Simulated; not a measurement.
# Cs2F6Fe2, PBE0: a self-consistent calculation at fixed positions

Program: an electronic-structure code (development build), plane waves with its own PAW datasets. The cell is a known structure type with other elements put in, then strained and with its atoms displaced. It was generated, and needn't be a real material.

## Input

Lengths are in Å, energies in eV and positions fractional. Keys for the starting density, mixing and convergence are left out.

```yaml
crystal:
  lattice:
    - [3.194096, 5.420154, -0.05771]
    - [-3.233379, 5.442834, 0.009154]
    - [-0.055735, -0.023368, 5.247632]
  atoms:
    - { symbol: Cs, position: [0.335606, 0.323761, 0.760771] }
    - { symbol: Cs, position: [0.67244, 0.662244, 0.253909] }
    - { symbol: F, position: [0.15396, 0.15809, 0.250325] }
    - { symbol: F, position: [0.845413, 0.306642, 0.743287] }
    - { symbol: F, position: [0.685375, 0.156064, 0.253393] }
    - { symbol: F, position: [0.848251, 0.83683, 0.747171] }
    - { symbol: F, position: [0.16615, 0.685885, 0.258794] }
    - { symbol: F, position: [0.314259, 0.851857, 0.743085] }
    - { symbol: Fe, position: [0.999759, 0.00892, 0.986494] }
    - { symbol: Fe, position: [2.1e-05, 0.999217, 0.506032] }
kpoints:
  mp_grid: { grid: [2, 2, 2], shift: [0, 0, 0] }
magnetization:
  spin_polarized: false
scf:
  occupations: { method: fermi_dirac, width: 0.0249 }
hamiltonian:
  pseudopotentials: { kind: paw }
  xc: pbe0
basis:
  ecutwfc: 420
```

## Result

The hybrid ran on the mesh above. Its free energy and density were then corrected to a 3×3×4 mesh, by adding the change that a PBE run showed between the two meshes.

- Free energy: -25161.4285 eV per cell, -2516.1429 eV per atom (its zero depends on the PAW datasets)
- Valence electrons: 92
- k-points at the start of the run: 8
- Spin: not polarised

Electrons near each atom are the smooth valence density's integral over a sphere (radii in Å: Cs 1.40, F 0.96, Fe 1.40). The spheres may overlap, only waves up to 11 Å⁻¹ are summed, and the values aren't ionic charges.

| Atom | Electrons |
|---|---|
| Cs 1 | 6.69 |
| Cs 2 | 6.69 |
| F 3 | 6.69 |
| F 4 | 6.71 |
| F 5 | 6.69 |
| F 6 | 6.70 |
| F 7 | 6.69 |
| F 8 | 6.70 |
| Fe 9 | 15.19 |
| Fe 10 | 15.27 |

Long-wave Fourier components of the smooth valence density, as its integral over the cell times exp(-iG·r), in electrons:

| h k l | d, Å | Re | Im |
|---|---|---|---|
| 0 1 0 | 5.549 | 31.8 | -1.17 |
| 1 0 0 | 5.513 | 31.4 | -0.16 |
| 1 1 0 | 5.431 | 31.1 | -1.09 |
| 0 0 1 | 5.247 | -0.99 | 1.65 |
| 1 0 -1 | 3.845 | 0.98 | -2.04 |
| 0 1 1 | 3.838 | -1.39 | 0.88 |
| 1 1 -1 | 3.791 | -2.28 | -1.37 |
| 0 1 -1 | 3.787 | 1.05 | -3.63 |
| 1 0 1 | 3.758 | -1.88 | 1.62 |
| 1 1 1 | 3.757 | 0.98 | 0.50 |
| 1 -1 0 | 3.213 | 19.2 | 0.27 |
| 1 2 0 | 3.164 | 18.9 | -1.71 |
| 2 1 0 | 3.145 | 18.7 | -0.94 |
| 0 2 0 | 2.774 | 3.25 | -1.69 |

This state isn't known to be the ground state.
